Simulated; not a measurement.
# Ca2Se6Yb2S, PBE: a self-consistent calculation at fixed positions

Program: an electronic-structure code (development build), plane waves with its own PAW datasets. The cell is a crystal's, with a point defect. It was generated, and needn't be a real material.

## Input

Lengths are in Å, energies in eV and positions fractional. Keys for the starting density, mixing and convergence are left out.

```yaml
crystal:
  lattice:
    - [4.148939, 0.017737, 0.03845]
    - [2.045639, -6.530712, 0.194037]
    - [-0.094497, 0.264314, -10.188013]
  atoms:
    - { symbol: Ca, position: [0.745333, 0.516319, 0.761619] }
    - { symbol: Ca, position: [0.24838, 0.503143, 0.253435] }
    - { symbol: Se, position: [0.320823, 0.304913, 0.932214] }
    - { symbol: Se, position: [0.660755, 0.723538, 0.441708] }
    - { symbol: Se, position: [0.64289, 0.723127, 0.05453] }
    - { symbol: Se, position: [0.362425, 0.281561, 0.562232] }
    - { symbol: Yb, position: [0.986031, 0.990893, 0.011988] }
    - { symbol: Yb, position: [0.007159, 0.012003, 0.502996] }
    - { symbol: Se, position: [0.088955, 0.813386, 0.75367] }
    - { symbol: Se, position: [0.914839, 0.169558, 0.25283] }
    - { symbol: S, position: [0.4685, 0.066542, 0.288778] }
kpoints:
  mp_grid: { grid: [5, 3, 2], shift: [0.5, 0.0, 0.5] }
magnetization:
  spin_polarized: false
scf:
  occupations: { method: fermi_dirac }
  lower_state_search: "off"
hamiltonian:
  pseudopotentials: { kind: paw }
  xc: pbe
basis:
  ecutwfc: 420
```

## Result

- Free energy: -64952.2143 eV per cell, -5904.7468 eV per atom (its zero depends on the PAW datasets)
- Energy extrapolated to zero smearing: -64951.9870 eV per cell
- Valence electrons: 170
- k-points at the start of the run: 15
- Spin: not polarised

Electrons near each atom are the smooth valence density's integral over a sphere (radii in Å: Ca 1.40, Se 1.40, Yb 1.40, S 1.32). The spheres may overlap, only waves up to 11 Å⁻¹ are summed, and the values aren't ionic charges.

| Atom | Electrons |
|---|---|
| Ca 1 | 8.41 |
| Ca 2 | 8.37 |
| Se 3 | 14.91 |
| Se 4 | 14.98 |
| Se 5 | 15.01 |
| Se 6 | 15.01 |
| Yb 7 | 22.06 |
| Yb 8 | 22.06 |
| Se 9 | 15.06 |
| Se 10 | 15.46 |
| S 11 | 5.50 |

Long-wave Fourier components of the smooth valence density, as its integral over the cell times exp(-iG·r), in electrons:

| h k l | d, Å | Re | Im |
|---|---|---|---|
| 0 0 1 | 10.176 | -0.91 | -4.98 |
| 0 1 0 | 6.533 | 30.9 | 0.18 |
| 0 1 -1 | 5.634 | 4.01 | 12.6 |
| 0 1 1 | 5.370 | -10.5 | -3.24 |
| 0 0 2 | 5.088 | 33.8 | 2.00 |
| 0 1 -2 | 4.121 | 29.0 | 6.09 |
| 1 0 0 | 3.965 | 26.9 | -0.68 |
| 1 1 0 | 3.943 | 19.6 | 3.32 |
| 0 1 2 | 3.915 | 29.1 | -2.75 |
| 1 1 -1 | 3.719 | 13.4 | 1.49 |
| 1 0 -1 | 3.697 | -12.3 | -0.77 |
| 1 0 1 | 3.692 | 16.6 | 2.41 |
| 1 1 1 | 3.635 | -12.0 | 3.02 |
| 0 0 3 | 3.392 | -0.02 | 0.77 |

This state isn't known to be the ground state.
